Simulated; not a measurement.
# La3F3O3Mo, BLYP: a self-consistent calculation at fixed positions

Program: an electronic-structure code (development build), plane waves with its own PAW datasets. The cell is a known structure type with other elements put in, then strained and with its atoms displaced. It was generated, and needn't be a real material.

## Input

Lengths are in Å, energies in eV and positions fractional. Keys for the starting density, mixing and convergence are left out.

```yaml
crystal:
  lattice:
    - [-0.009683, -3.362039, 4.893865]
    - [2.859097, -1.813932, -4.910554]
    - [6.145514, 0.011038, -0.004553]
  atoms:
    - { symbol: La, position: [0.211645, 0.451208, 0.333362] }
    - { symbol: F, position: [0.803017, 0.962983, 0.688326] }
    - { symbol: F, position: [0.36192, 0.214042, 0.6713] }
    - { symbol: F, position: [0.107139, 0.455678, 0.743588] }
    - { symbol: O, position: [0.249574, 0.136101, 0.164183] }
    - { symbol: O, position: [0.658474, 0.919139, 0.156017] }
    - { symbol: O, position: [0.919005, 0.617437, 0.136181] }
    - { symbol: Mo, position: [0.010576, 0.01779, 0.971175] }
    - { symbol: La, position: [0.778429, 0.49281, 0.78067] }
    - { symbol: La, position: [0.52461, 0.072929, 0.431953] }
kpoints:
  mp_grid: { grid: [4, 4, 4], shift: [0.5, 0.0, 0.5] }
magnetization:
  spin_polarized: false
scf:
  occupations: { method: gaussian, width: 0.0217 }
  lower_state_search: "off"
hamiltonian:
  pseudopotentials: { kind: paw }
  xc: blyp
basis:
  ecutwfc: 420
```

## Result

- Free energy: -27924.1698 eV per cell, -2792.4170 eV per atom (its zero depends on the PAW datasets)
- Energy extrapolated to zero smearing: -27924.1685 eV per cell
- Valence electrons: 86
- k-points at the start of the run: 32
- Spin: not polarised

Electrons near each atom are the smooth valence density's integral over a sphere (radii in Å: La 1.40, F 0.96, O 0.95, Mo 1.40). The spheres may overlap, only waves up to 11 Å⁻¹ are summed, and the values aren't ionic charges.

| Atom | Electrons |
|---|---|
| La 1 | 8.40 |
| F 2 | 6.79 |
| F 3 | 6.80 |
| F 4 | 6.85 |
| O 5 | 5.71 |
| O 6 | 5.69 |
| O 7 | 5.79 |
| Mo 8 | 13.48 |
| La 9 | 8.41 |
| La 10 | 8.48 |

Long-wave Fourier components of the smooth valence density, as its integral over the cell times exp(-iG·r), in electrons:

| h k l | d, Å | Re | Im |
|---|---|---|---|
| 0 0 1 | 5.115 | 5.56 | 4.13 |
| 1 -1 0 | 4.903 | 8.37 | 0.60 |
| 0 1 1 | 4.869 | 10.5 | 2.05 |
| 1 0 0 | 4.853 | 11.5 | -0.50 |
| 0 1 0 | 4.279 | 9.10 | -10.5 |
| 1 -1 -1 | 4.275 | 10.0 | -7.70 |
| 1 0 1 | 4.259 | 10.2 | 10.8 |
| 1 -1 1 | 3.087 | 9.61 | -0.34 |
| 0 1 2 | 3.069 | 15.3 | -4.25 |
| 1 0 -1 | 3.068 | 17.2 | -1.69 |
| 1 -2 -1 | 2.982 | 11.2 | -1.11 |
| 2 -1 0 | 2.969 | 5.06 | -1.16 |
| 1 1 1 | 2.954 | 5.46 | -3.95 |
| 0 1 -1 | 2.640 | -0.51 | 7.10 |

This state isn't known to be the ground state.
